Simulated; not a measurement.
# NS2Cl5OSb, PBE: a self-consistent calculation at fixed positions

Program: an electronic-structure code (development build), plane waves with its own PAW datasets. The cell is a crystal's, with a point defect. It was generated, and needn't be a real material.

## Input

Lengths are in Å, energies in eV and positions fractional. Keys for the starting density, mixing and convergence are left out.

```yaml
crystal:
  lattice:
    - [0.003707, -0.029426, 6.916975]
    - [4.593896, -4.002006, 3.477524]
    - [4.554857, 3.960813, -3.472648]
  atoms:
    - { symbol: "N", position: [0.009554, 0.504634, 0.506805] }
    - { symbol: S, position: [0.192495, 0.322541, 0.687934] }
    - { symbol: S, position: [0.810538, 0.698514, 0.312736] }
    - { symbol: Cl, position: [0.311932, 0.703031, 0.303854] }
    - { symbol: O, position: [0.729247, 0.267943, 0.720721] }
    - { symbol: Sb, position: [0.999563, 0.995004, 0.008516] }
    - { symbol: Cl, position: [0.229973, 0.185546, 0.171679] }
    - { symbol: Cl, position: [0.238753, 0.81741, 0.815623] }
    - { symbol: Cl, position: [0.770041, 0.185099, 0.179309] }
    - { symbol: Cl, position: [0.755635, 0.828502, 0.843486] }
kpoints:
  mp_grid: { grid: [4, 3, 3], shift: [0.0, 0.0, 0.5] }
magnetization:
  spin_polarized: false
scf:
  occupations: { method: fermi_dirac }
  lower_state_search: "off"
hamiltonian:
  pseudopotentials: { kind: paw }
  xc: pbe
basis:
  ecutwfc: 420
```

## Result

- Free energy: -14635.5442 eV per cell, -1463.5544 eV per atom (its zero depends on the PAW datasets)
- Energy extrapolated to zero smearing: -14635.4355 eV per cell
- Valence electrons: 73
- k-points at the start of the run: 19
- Spin: not polarised

Electrons near each atom are the smooth valence density's integral over a sphere (radii in Å: N 1.02, S 1.32, Cl 1.28, O 0.95, Sb 1.40). The spheres may overlap, only waves up to 11 Å⁻¹ are summed, and the values aren't ionic charges.

| Atom | Electrons |
|---|---|
| N 1 | 5.44 |
| S 2 | 6.01 |
| S 3 | 5.70 |
| Cl 4 | 6.22 |
| O 5 | 5.30 |
| Sb 6 | 13.41 |
| Cl 7 | 6.23 |
| Cl 8 | 6.20 |
| Cl 9 | 6.29 |
| Cl 10 | 6.27 |

Long-wave Fourier components of the smooth valence density, as its integral over the cell times exp(-iG·r), in electrons:

| h k l | d, Å | Re | Im |
|---|---|---|---|
| 0 1 0 | 6.020 | 12.1 | 0.58 |
| 0 0 1 | 5.967 | 12.4 | -0.74 |
| 1 1 0 | 5.520 | 11.2 | 0.63 |
| 1 0 -1 | 5.515 | 10.5 | 1.60 |
| 1 1 -1 | 5.235 | 18.6 | 0.43 |
| 1 0 0 | 5.192 | 18.6 | 0.05 |
| 0 1 1 | 4.574 | 21.1 | -0.47 |
| 0 1 -1 | 3.966 | 19.3 | -0.23 |
| 2 1 -1 | 3.458 | 11.5 | -0.89 |
| 1 2 0 | 3.456 | 12.9 | -0.73 |
| 1 -1 -1 | 3.441 | 13.4 | 2.41 |
| 1 0 -2 | 3.433 | 13.3 | 1.87 |
| 1 1 1 | 3.424 | 11.0 | 0.32 |
| 1 2 -1 | 3.240 | 2.06 | -0.27 |

This state isn't known to be the ground state.
